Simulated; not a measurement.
# Sn4As4Na4, a composed functional: a self-consistent calculation at fixed positions

Program: an electronic-structure code (development build), plane waves with its own PAW datasets. The cell is a slab in vacuum. It was generated, and needn't be a real material.

## Input

Lengths are in Å, energies in eV and positions fractional. Keys for the starting density, mixing and convergence are left out.

```yaml
crystal:
  lattice:
    - [4.034322, 0.0, 0.0]
    - [0.014109, 11.864019, 0.0]
    - [0.0, 0.0, 22.76968597]
  atoms:
    - { symbol: Sn, position: [0.027859, 0.362037, 0.37841758] }
    - { symbol: Sn, position: [0.601528, 0.355682, 0.52077395] }
    - { symbol: Sn, position: [0.113203, 0.836106, 0.37330335] }
    - { symbol: Sn, position: [0.571346, 0.843159, 0.53074045] }
    - { symbol: As, position: [0.528957, 0.465128, 0.43396584] }
    - { symbol: As, position: [0.987825, 0.479509, 0.57215599] }
    - { symbol: As, position: [0.090841, 0.965906, 0.47510834] }
    - { symbol: As, position: [0.574993, 0.977171, 0.62552759] }
    - { symbol: Na, position: [0.058445, 0.64244, 0.47837299] }
    - { symbol: Na, position: [0.586677, 0.651794, 0.62669665] }
    - { symbol: Na, position: [0.572073, 0.13499, 0.42275196] }
    - { symbol: Na, position: [0.02444, 0.154067, 0.57720785] }
kpoints:
  mp_grid: { grid: [5, 2, 1], shift: [0.5, 0.5, 0.0] }
magnetization:
  spin_polarized: false
scf:
  occupations: { method: cold, width: 0.2018 }
  lower_state_search: "off"
hamiltonian:
  pseudopotentials: { kind: paw }
  xc: { exchange: r2scan, correlation: pbe }
efield:
  axis: 3
  dipole_correction: true
  amplitude: -0.162
basis:
  ecutwfc: 500
```

## Result

- Free energy: -49561.6751 eV per cell, -4130.1396 eV per atom (its zero depends on the PAW datasets)
- Energy extrapolated to zero smearing: -49561.6842 eV per cell
- Valence electrons: 152
- k-points at the start of the run: 5
- Spin: not polarised

Electrons near each atom are the smooth valence density's integral over a sphere (radii in Å: Sn 1.40, As 1.40, Na 1.40). The spheres may overlap, only waves up to 11 Å⁻¹ are summed, and the values aren't ionic charges.

| Atom | Electrons |
|---|---|
| Sn 1 | 12.12 |
| Sn 2 | 12.37 |
| Sn 3 | 11.97 |
| Sn 4 | 12.17 |
| As 5 | 14.25 |
| As 6 | 14.07 |
| As 7 | 13.99 |
| As 8 | 13.77 |
| Na 9 | 8.24 |
| Na 10 | 8.15 |
| Na 11 | 8.16 |
| Na 12 | 8.18 |

Long-wave Fourier components of the smooth valence density, as the integral over the cell of the density times exp(-iG·r), in electrons:

| h k l | d, Å | Re | Im |
|---|---|---|---|
| 0 0 1 | 22.770 | -130 | -0.97 |
| 0 1 0 | 11.864 | -2.36 | 2.16 |
| 0 0 2 | 11.385 | 76.2 | 0.89 |
| 0 1 1 | 10.521 | -1.18 | 5.02 |
| 0 1 -1 | 10.521 | 8.38 | -6.35 |
| 0 1 2 | 8.214 | 0.86 | -9.22 |
| 0 1 -2 | 8.214 | -12.4 | 5.06 |
| 0 0 3 | 7.590 | -18.2 | 0.11 |
| 0 1 3 | 6.394 | 1.39 | 5.49 |
| 0 1 -3 | 6.394 | 9.98 | -0.79 |
| 0 2 0 | 5.932 | 27.1 | 32.3 |
| 0 2 1 | 5.740 | -9.56 | -17.5 |
| 0 2 -1 | 5.740 | -38.8 | -36.9 |
| 0 0 4 | 5.692 | -18.6 | -0.91 |

This state isn't known to be the ground state.
